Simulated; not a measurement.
# Ag4As4Cr2Sb2, PBE: a self-consistent calculation at fixed positions

Program: an electronic-structure code (development build), plane waves with its own PAW datasets. The cell is a stack of two films. It was generated, and needn't be a real material.

## Input

Lengths are in Å, energies in eV and positions fractional. Keys for the starting density, mixing and convergence are left out.

```yaml
crystal:
  lattice:
    - [4.185962, 0.00165, 0.05446]
    - [2.091551, -3.70938, -0.035424]
    - [0.261445, 0.347312, 20.121456]
  atoms:
    - { symbol: Ag, position: [0.651781, 0.425031, 0.066566] }
    - { symbol: Ag, position: [0.993462, 0.769073, 0.241352] }
    - { symbol: Ag, position: [0.328374, 0.097852, 0.417978] }
    - { symbol: Ag, position: [0.670465, 0.43937, 0.595534] }
    - { symbol: As, position: [0.002538, 0.764644, 0.110243] }
    - { symbol: As, position: [0.336937, 0.100492, 0.28625] }
    - { symbol: As, position: [0.684149, 0.422744, 0.46324] }
    - { symbol: As, position: [0.989415, 0.770879, 0.64019] }
    - { symbol: Cr, position: [0.231486, 0.32269, 0.946552] }
    - { symbol: Cr, position: [0.230931, 0.330868, 0.812793] }
    - { symbol: Sb, position: [0.57137, 0.655779, 0.745774] }
    - { symbol: Sb, position: [0.898896, 0.000372, 0.88022] }
kpoints:
  mp_grid: { grid: [5, 5, 1], shift: [0.0, 0.0, 0.5] }
magnetization:
  spin_polarized: false
scf:
  occupations: { method: fermi_dirac }
  lower_state_search: "off"
hamiltonian:
  pseudopotentials: { kind: paw }
  xc: pbe
basis:
  ecutwfc: 420
```

## Result

- Free energy: -69503.3367 eV per cell, -5791.9447 eV per atom (its zero depends on the PAW datasets)
- Energy extrapolated to zero smearing: -69503.0554 eV per cell
- Valence electrons: 194
- k-points at the start of the run: 13
- Spin: not polarised

Electrons near each atom are the smooth valence density's integral over a sphere (radii in Å: Ag 1.40, As 1.40, Cr 1.40, Sb 1.40). The spheres may overlap, only waves up to 11 Å⁻¹ are summed, and the values aren't ionic charges.

| Atom | Electrons |
|---|---|
| Ag 1 | 18.04 |
| Ag 2 | 18.07 |
| Ag 3 | 18.07 |
| Ag 4 | 18.10 |
| As 5 | 13.87 |
| As 6 | 13.86 |
| As 7 | 13.85 |
| As 8 | 13.87 |
| Cr 9 | 12.91 |
| Cr 10 | 13.19 |
| Sb 11 | 13.04 |
| Sb 12 | 13.16 |

Long-wave Fourier components of the smooth valence density, as its integral over the cell times exp(-iG·r), in electrons:

| h k l | d, Å | Re | Im |
|---|---|---|---|
| 0 0 1 | 20.108 | -0.71 | 1.26 |
| 0 0 2 | 10.054 | -2.21 | -1.13 |
| 0 0 3 | 6.702 | -2.85 | -0.35 |
| 0 0 4 | 5.027 | -11.1 | -6.57 |
| 0 0 5 | 4.021 | -0.55 | -45.3 |
| 0 1 0 | 3.709 | -16.2 | -5.57 |
| 0 1 -1 | 3.670 | -6.42 | 22.6 |
| 1 0 0 | 3.645 | 6.01 | 3.09 |
| 1 1 0 | 3.645 | 2.47 | 6.64 |
| 0 1 1 | 3.625 | 2.57 | -18.7 |
| 1 0 1 | 3.612 | 8.63 | -11.8 |
| 1 1 1 | 3.590 | 8.06 | 35.0 |
| 1 1 -1 | 3.583 | -6.36 | 17.3 |
| 1 0 -1 | 3.562 | 30.4 | -1.44 |

This state isn't known to be the ground state.
